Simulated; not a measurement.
# Dy2As4Cu2, PBE +U: a self-consistent calculation at fixed positions

Program: an electronic-structure code (development build), plane waves with its own PAW datasets. The cell matches entry 8100826 of the Crystallography Open Database, at 0.995 times its volume per atom.

## Input

Lengths are in Å, energies in eV and positions fractional. Keys for the starting density, mixing and convergence are left out.

```yaml
crystal:
  lattice:
    - [3.87780461, 0.0, 0.0]
    - [0.0, 3.87780461, 0.0]
    - [0.0, 0.0, 9.83129298]
  atoms:
    - { symbol: Dy, position: [0.25, 0.25, 0.23753], spin: 5.0 }
    - { symbol: Dy, position: [0.75, 0.75, 0.76247], spin: -5.0 }
    - { symbol: As, position: [0.75, 0.25, 0.0] }
    - { symbol: As, position: [0.25, 0.75, 0.0] }
    - { symbol: As, position: [0.75, 0.75, 0.33898] }
    - { symbol: As, position: [0.25, 0.25, 0.66102] }
    - { symbol: Cu, position: [0.75, 0.25, 0.5], spin: 1.0 }
    - { symbol: Cu, position: [0.25, 0.75, 0.5], spin: -1.0 }
kpoints:
  mp_grid: { grid: [5, 5, 2], shift: [0.5, 0.5, 0.0] }
magnetization:
  spin_polarized: true
scf:
  occupations: { method: fermi_dirac }
hamiltonian:
  pseudopotentials: { kind: paw }
  xc: pbe
  hubbard:
    projectors: all-electron-ortho-atomic
    sites:
      - { species: Cu, l: d, u_eff: 5.07 }
      - { species: Dy, l: f, u_eff: 5.41 }
basis:
  ecutwfc: 420
```

## Result

- Free energy: -53889.6904 eV per cell, -6736.2113 eV per atom (its zero depends on the PAW datasets)
- Energy extrapolated to zero smearing: -53889.6463 eV per cell
- Valence electrons: 138
- k-points at the start of the run: 18
- Spin: collinear
- Total spin moment of the cell: about 0.0 μB

Electrons near each atom are the smooth valence density's integral over a sphere (radii in Å: Dy 1.40, As 1.40, Cu 1.40). The spheres may overlap, only waves up to 11 Å⁻¹ are summed, and the values aren't ionic charges. The spin moments are the program's own, from other spheres that don't overlap.

| Atom | Electrons | Spin moment, μB |
|---|---|---|
| Dy 1 | 17.76 | 5.02 |
| Dy 2 | 17.76 | -5.02 |
| As 3 | 14.09 | 0.00 |
| As 4 | 14.09 | 0.00 |
| As 5 | 14.33 | -0.02 |
| As 6 | 14.33 | 0.02 |
| Cu 7 | 18.75 | 0.00 |
| Cu 8 | 18.75 | 0.00 |

Long-wave Fourier components of the smooth valence density, as its integral over the cell times exp(-iG·r), in electrons:

| h k l | d, Å | Re | Im |
|---|---|---|---|
| 0 0 1 | 9.831 | -20.5 | 0.00 |
| 0 0 2 | 4.916 | 16.2 | 0.00 |
| 0 1 1 | 3.607 | -8.93 | 0.00 |
| 0 1 -1 | 3.607 | 8.93 | 0.00 |
| 1 0 1 | 3.607 | -8.92 | 0.00 |
| 1 0 -1 | 3.607 | 8.92 | 0.00 |
| 0 0 3 | 3.277 | 5.79 | 0.00 |
| 0 1 2 | 3.045 | -22.2 | 0.00 |
| 0 1 -2 | 3.045 | 22.2 | 0.00 |
| 1 0 2 | 3.045 | -22.2 | 0.00 |
| 1 0 -2 | 3.045 | 22.2 | 0.00 |
| 1 1 0 | 2.742 | 4.77 | 0.00 |
| 1 -1 0 | 2.742 | -4.77 | 0.00 |
| 1 1 1 | 2.641 | -1.08 | 0.00 |

This state isn't known to be the ground state. An open f shell has many self-consistent states, and a run often ends in a higher one.
